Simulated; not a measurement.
# Mo2Na6, a composed functional: a self-consistent calculation at fixed positions

Program: an electronic-structure code (development build), plane waves with its own PAW datasets. The cell is a known structure type with other elements put in, then strained and with its atoms displaced. It was generated, and needn't be a real material.

## Input

Lengths are in Å, energies in eV and positions fractional. Keys for the starting density, mixing and convergence are left out.

```yaml
crystal:
  lattice:
    - [6.234057, 0.174049, 0.041821]
    - [-2.966298, 5.204809, -0.052121]
    - [0.033562, -0.028922, 4.907399]
  atoms:
    - { symbol: Mo, position: [0.279133, 0.659238, 0.295944] }
    - { symbol: Mo, position: [0.637814, 0.329028, 0.774741] }
    - { symbol: Na, position: [0.810889, 0.687031, 0.23388] }
    - { symbol: Na, position: [0.167569, 0.802831, 0.776414] }
    - { symbol: Na, position: [0.341978, 0.16417, 0.28208] }
    - { symbol: Na, position: [0.15106, 0.333245, 0.759272] }
    - { symbol: Na, position: [0.839309, 0.155203, 0.263665] }
    - { symbol: Na, position: [0.711418, 0.887409, 0.73518] }
kpoints:
  mp_grid: { grid: [3, 4, 4], shift: [0.0, 0.0, 0.5] }
magnetization:
  spin_polarized: false
scf:
  occupations: { method: fermi_dirac }
  lower_state_search: "off"
hamiltonian:
  pseudopotentials: { kind: paw }
  xc: { exchange: { rpbe: 0.53, pbe: 0.47 }, correlation: lyp }
basis:
  ecutwfc: 420
```

## Result

- Free energy: -18836.8849 eV per cell, -2354.6106 eV per atom (its zero depends on the PAW datasets)
- Energy extrapolated to zero smearing: -18836.6630 eV per cell
- Valence electrons: 82
- k-points at the start of the run: 24
- Spin: not polarised

Electrons near each atom are the smooth valence density's integral over a sphere (radii in Å: Mo 1.40, Na 1.40). The spheres may overlap, only waves up to 11 Å⁻¹ are summed, and the values aren't ionic charges.

| Atom | Electrons |
|---|---|
| Mo 1 | 12.39 |
| Mo 2 | 12.35 |
| Na 3 | 8.49 |
| Na 4 | 8.56 |
| Na 5 | 8.53 |
| Na 6 | 8.52 |
| Na 7 | 8.49 |
| Na 8 | 8.48 |

Long-wave Fourier components of the smooth valence density, as its integral over the cell times exp(-iG·r), in electrons:

| h k l | d, Å | Re | Im |
|---|---|---|---|
| 1 0 0 | 5.502 | -0.14 | -0.81 |
| 0 1 0 | 5.285 | -1.60 | -0.70 |
| 1 -1 0 | 5.237 | -5.02 | 0.05 |
| 0 0 1 | 4.907 | -1.87 | 0.39 |
| 1 0 1 | 3.673 | -2.61 | 2.05 |
| 1 0 -1 | 3.651 | 5.10 | 3.97 |
| 0 1 -1 | 3.618 | -5.81 | -0.44 |
| 1 -1 1 | 3.613 | 2.67 | -4.62 |
| 0 1 1 | 3.574 | 3.79 | -0.97 |
| 1 -1 -1 | 3.549 | -1.31 | -3.24 |
| 1 1 0 | 3.144 | 2.86 | 9.58 |
| 2 -1 0 | 3.113 | 0.09 | 15.9 |
| 1 -2 0 | 2.995 | 2.18 | 5.29 |
| 2 0 0 | 2.751 | -28.5 | -2.86 |

This state isn't known to be the ground state.
